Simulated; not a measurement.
# Sr2YO6Re, r2SCAN: a self-consistent calculation at fixed positions

Program: an electronic-structure code (development build), plane waves with its own PAW datasets. The cell is a known structure type with other elements put in, then strained and with its atoms displaced. It was generated, and needn't be a real material.

## Input

Lengths are in Å, energies in eV and positions fractional. Keys for the starting density, mixing and convergence are left out.

```yaml
crystal:
  lattice:
    - [0.117981, 3.941568, 3.992502]
    - [4.166698, 0.056955, 4.053529]
    - [4.161552, 3.997449, 0.0621]
  atoms:
    - { symbol: Sr, position: [0.238857, 0.255428, 0.276813] }
    - { symbol: Sr, position: [0.754375, 0.758324, 0.715443] }
    - { symbol: "Y", position: [0.497781, 0.500693, 0.485781] }
    - { symbol: O, position: [0.749007, 0.244814, 0.245752] }
    - { symbol: O, position: [0.227424, 0.762165, 0.250313] }
    - { symbol: O, position: [0.267709, 0.729854, 0.758181] }
    - { symbol: O, position: [0.746746, 0.245346, 0.752073] }
    - { symbol: O, position: [0.237628, 0.248016, 0.777755] }
    - { symbol: O, position: [0.759042, 0.748505, 0.243096] }
    - { symbol: Re, position: [0.99192, 0.98291, 0.006285] }
kpoints:
  mp_grid: { grid: [4, 4, 4], shift: [0.5, 0.5, 0.5] }
magnetization:
  spin_polarized: false
scf:
  occupations: { method: cold, width: 0.2499 }
  lower_state_search: "off"
hamiltonian:
  pseudopotentials: { kind: paw }
  xc: r2scan
basis:
  ecutwfc: 500
```

## Result

- Free energy: -25272.8416 eV per cell, -2527.2842 eV per atom (its zero depends on the PAW datasets)
- Energy extrapolated to zero smearing: -25272.8261 eV per cell
- Valence electrons: 82
- k-points at the start of the run: 32
- Spin: not polarised

Electrons near each atom are the smooth valence density's integral over a sphere (radii in Å: Sr 1.40, Y 1.40, O 0.95, Re 1.40). The spheres may overlap, only waves up to 11 Å⁻¹ are summed, and the values aren't ionic charges.

| Atom | Electrons |
|---|---|
| Sr 1 | 8.01 |
| Sr 2 | 8.02 |
| Y 3 | 10.05 |
| O 4 | 5.78 |
| O 5 | 5.87 |
| O 6 | 5.76 |
| O 7 | 5.80 |
| O 8 | 5.77 |
| O 9 | 5.87 |
| Re 10 | 14.38 |

Long-wave Fourier components of the smooth valence density, as its integral over the cell times exp(-iG·r), in electrons:

| h k l | d, Å | Re | Im |
|---|---|---|---|
| 1 1 1 | 4.721 | 5.49 | 0.55 |
| 0 1 0 | 4.633 | 3.51 | 1.08 |
| 0 0 1 | 4.627 | 2.45 | -1.19 |
| 1 0 0 | 4.542 | 4.73 | 0.52 |
| 0 1 1 | 4.103 | 15.6 | -0.07 |
| 1 1 0 | 3.991 | 15.4 | 2.61 |
| 1 0 1 | 3.940 | 15.5 | -1.74 |
| 1 2 1 | 2.905 | 12.7 | 1.59 |
| 1 1 2 | 2.882 | 12.1 | 0.46 |
| 1 0 -1 | 2.818 | 12.1 | 0.73 |
| 0 1 -1 | 2.804 | 12.0 | 0.32 |
| 2 1 1 | 2.803 | 12.1 | 0.87 |
| 1 -1 0 | 2.803 | 12.4 | 0.45 |
| 1 2 2 | 2.499 | -1.83 | 0.56 |

This state isn't known to be the ground state.
